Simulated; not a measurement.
# Ni4Er2, PBE: a self-consistent calculation at fixed positions

Program: an electronic-structure code (development build), plane waves with its own PAW datasets. The cell is a known structure type with other elements put in, then strained and with its atoms displaced. It was generated, and needn't be a real material.

## Input

Lengths are in Å, energies in eV and positions fractional. Keys for the starting density, mixing and convergence are left out.

```yaml
crystal:
  lattice:
    - [0.03613, 3.549108, 3.64457]
    - [3.608921, 0.064483, 3.616217]
    - [3.554427, 3.46626, 0.118977]
  atoms:
    - { symbol: Ni, position: [0.625491, 0.612649, 0.628684] }
    - { symbol: Ni, position: [0.1193, 0.622369, 0.626091] }
    - { symbol: Ni, position: [0.630199, 0.616844, 0.120387] }
    - { symbol: Ni, position: [0.621593, 0.138433, 0.623811] }
    - { symbol: Er, position: [0.013271, 0.984183, 0.999138] }
    - { symbol: Er, position: [0.248695, 0.247705, 0.259663] }
kpoints:
  mp_grid: { grid: [5, 5, 5], shift: [0.0, 0.5, 0.5] }
magnetization:
  spin_polarized: false
scf:
  occupations: { method: gaussian, width: 0.0446 }
  lower_state_search: "off"
hamiltonian:
  pseudopotentials: { kind: paw }
  xc: pbe
basis:
  ecutwfc: 420
```

## Result

- Free energy: -47532.4067 eV per cell, -7922.0678 eV per atom (its zero depends on the PAW datasets)
- Energy extrapolated to zero smearing: -47532.3560 eV per cell
- Valence electrons: 116
- k-points at the start of the run: 63
- Spin: not polarised

Electrons near each atom are the smooth valence density's integral over a sphere (radii in Å: Ni 1.38, Er 1.40). The spheres may overlap, only waves up to 11 Å⁻¹ are summed, and the values aren't ionic charges.

| Atom | Electrons |
|---|---|
| Ni 1 | 17.84 |
| Ni 2 | 17.84 |
| Ni 3 | 17.85 |
| Ni 4 | 17.83 |
| Er 5 | 20.17 |
| Er 6 | 20.16 |

Long-wave Fourier components of the smooth valence density, as its integral over the cell times exp(-iG·r), in electrons:

| h k l | d, Å | Re | Im |
|---|---|---|---|
| 1 1 1 | 4.166 | -3.99 | -3.99 |
| 1 0 0 | 4.112 | -3.91 | 3.65 |
| 0 1 0 | 4.065 | -6.88 | 3.76 |
| 0 0 1 | 3.984 | -5.06 | 5.26 |
| 1 1 0 | 3.568 | 1.53 | -0.11 |
| 0 1 1 | 3.563 | 0.82 | 2.37 |
| 1 0 1 | 3.473 | -0.36 | -0.40 |
| 1 2 1 | 2.554 | 25.9 | 3.39 |
| 2 1 1 | 2.542 | 25.8 | -3.04 |
| 1 -1 0 | 2.494 | 25.1 | -5.94 |
| 1 0 -1 | 2.489 | 25.2 | 0.40 |
| 1 1 2 | 2.479 | 25.2 | -2.30 |
| 0 1 -1 | 2.438 | 24.8 | 4.44 |
| 2 2 1 | 2.186 | 27.1 | -26.3 |

This state isn't known to be the ground state.
